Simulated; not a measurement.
# Se7Cu, HSE06: a self-consistent calculation at fixed positions

Program: an electronic-structure code (development build), plane waves with its own PAW datasets. The cell is a known structure type with other elements put in, at an estimated volume. It was generated, and needn't be a real material.

## Input

Lengths are in Å, energies in eV and positions fractional. Keys for the starting density, mixing and convergence are left out.

```yaml
crystal:
  lattice:
    - [0.0, 4.63668, 4.63668]
    - [4.63668, 0.0, 4.63668]
    - [4.63668, 4.63668, 0.0]
  atoms:
    - { symbol: Se, position: [0.5, 0.5, 0.5] }
    - { symbol: Se, position: [0.5, 0.0, 0.0] }
    - { symbol: Se, position: [0.5, 0.0, 0.5] }
    - { symbol: Se, position: [0.0, 0.5, 0.5] }
    - { symbol: Se, position: [0.0, 0.5, 0.0] }
    - { symbol: Se, position: [0.5, 0.5, 0.0] }
    - { symbol: Se, position: [0.0, 0.0, 0.5] }
    - { symbol: Cu, position: [0.0, 0.0, 0.0] }
kpoints:
  mp_grid: { grid: [2, 2, 2], shift: [0, 0, 0] }
magnetization:
  spin_polarized: false
scf:
  occupations: { method: fermi_dirac }
hamiltonian:
  pseudopotentials: { kind: paw }
  xc: hse06
basis:
  ecutwfc: 420
```

## Result

The hybrid ran on the mesh above. Its free energy and density were then corrected to a 4×4×4 mesh, by adding the change that a PBE run showed between the two meshes.

- Free energy: -44908.7318 eV per cell, -5613.5915 eV per atom (its zero depends on the PAW datasets)
- Valence electrons: 131
- k-points at the start of the run: 3
- Spin: not polarised

Electrons near each atom are the smooth valence density's integral over a sphere (radii in Å: Se 1.40, Cu 1.40). The spheres may overlap, only waves up to 11 Å⁻¹ are summed, and the values aren't ionic charges.

| Atom | Electrons |
|---|---|
| Se 1 | 14.45 |
| Se 2 | 14.47 |
| Se 3 | 14.47 |
| Se 4 | 14.47 |
| Se 5 | 14.47 |
| Se 6 | 14.47 |
| Se 7 | 14.47 |
| Cu 8 | 17.74 |

Long-wave Fourier components of the smooth valence density, as its integral over the cell times exp(-iG·r), in electrons:

| h k l | d, Å | Re | Im |
|---|---|---|---|
| 0 0 1 | 5.354 | 3.32 | 0.00 |
| 0 1 0 | 5.354 | 3.32 | 0.00 |
| 1 0 0 | 5.354 | 3.32 | 0.00 |
| 1 1 1 | 5.354 | 3.32 | 0.00 |
| 0 1 1 | 4.637 | 3.44 | 0.00 |
| 1 0 1 | 4.637 | 3.44 | 0.00 |
| 1 1 0 | 4.637 | 3.44 | 0.00 |
| 1 2 1 | 3.279 | 3.69 | 0.00 |
| 2 1 1 | 3.279 | 3.69 | 0.00 |
| 0 1 -1 | 3.279 | 3.69 | 0.00 |
| 1 0 -1 | 3.279 | 3.69 | 0.00 |
| 1 1 2 | 3.279 | 3.69 | 0.00 |
| 1 -1 0 | 3.279 | 3.69 | 0.00 |
| 2 2 1 | 2.796 | 3.82 | 0.00 |

This state isn't known to be the ground state.
